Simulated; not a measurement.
# C2H4Cl2F2, Hartree-Fock: a self-consistent calculation at fixed positions

Program: an electronic-structure code (development build), plane waves with its own PAW datasets. The cell is strained, with displaced atoms. It was generated, and needn't be a real material.

## Input

Lengths are in Å, energies in eV and positions fractional. Keys for the starting density, mixing and convergence are left out.

```yaml
crystal:
  lattice:
    - [6.888361, -0.004804, 0.02171]
    - [-0.002944, 4.282169, -0.016882]
    - [-1.581209, -0.018299, 4.854783]
  atoms:
    - { symbol: C, position: [0.187134, 0.857874, 0.33006] }
    - { symbol: C, position: [0.81065, 0.378263, 0.63829] }
    - { symbol: H, position: [0.145977, 0.605978, 0.28948] }
    - { symbol: H, position: [0.850991, 0.120124, 0.71597] }
    - { symbol: H, position: [0.258637, 0.891782, 0.571607] }
    - { symbol: H, position: [0.730679, 0.394733, 0.432501] }
    - { symbol: Cl, position: [0.36127, 0.997608, 0.172647] }
    - { symbol: Cl, position: [0.63902, 0.496489, 0.831397] }
    - { symbol: F, position: [0.012554, 0.034483, 0.254193] }
    - { symbol: F, position: [0.991767, 0.536657, 0.73574] }
kpoints:
  mp_grid: { grid: [2, 3, 2], shift: [0, 0, 0] }
magnetization:
  spin_polarized: false
scf:
  occupations: { method: gaussian, width: 0.022 }
hamiltonian:
  pseudopotentials: { kind: paw }
  xc: hf
basis:
  ecutwfc: 420
```

## Result

The hybrid ran on the mesh above. Its free energy and density were then corrected to a 3×4×4 mesh, by adding the change that a PBE run showed between the two meshes.

- Free energy: -4282.1630 eV per cell, -428.2163 eV per atom (its zero depends on the PAW datasets)
- Valence electrons: 40
- k-points at the start of the run: 8
- Spin: not polarised

Electrons near each atom are the smooth valence density's integral over a sphere (radii in Å: C 1.06, H 0.66, Cl 1.28, F 0.96). The spheres may overlap, only waves up to 11 Å⁻¹ are summed, and the values aren't ionic charges.

| Atom | Electrons |
|---|---|
| C 1 | 4.62 |
| C 2 | 4.62 |
| H 3 | 0.86 |
| H 4 | 0.80 |
| H 5 | 0.79 |
| H 6 | 0.97 |
| Cl 7 | 6.41 |
| Cl 8 | 6.34 |
| F 9 | 6.93 |
| F 10 | 6.92 |

Long-wave Fourier components of the smooth valence density, as its integral over the cell times exp(-iG·r), in electrons:

| h k l | d, Å | Re | Im |
|---|---|---|---|
| 1 0 0 | 6.556 | 9.02 | -0.15 |
| 0 0 1 | 4.860 | -0.93 | -0.37 |
| 1 0 -1 | 4.645 | 7.67 | -0.18 |
| 0 1 0 | 4.282 | -0.28 | 0.26 |
| 1 -1 0 | 3.591 | -5.16 | -10.8 |
| 1 1 0 | 3.579 | 5.05 | -10.4 |
| 1 0 1 | 3.433 | -14.6 | -0.41 |
| 2 0 0 | 3.278 | 4.75 | -0.45 |
| 0 1 -1 | 3.225 | -0.35 | 18.8 |
| 2 0 -1 | 3.213 | 0.43 | -0.37 |
| 0 1 1 | 3.200 | 1.60 | -18.5 |
| 1 1 -1 | 3.156 | -1.07 | 6.80 |
| 1 -1 -1 | 3.141 | 2.28 | 6.54 |
| 1 -1 1 | 2.688 | 3.62 | -6.74 |

This state isn't known to be the ground state.
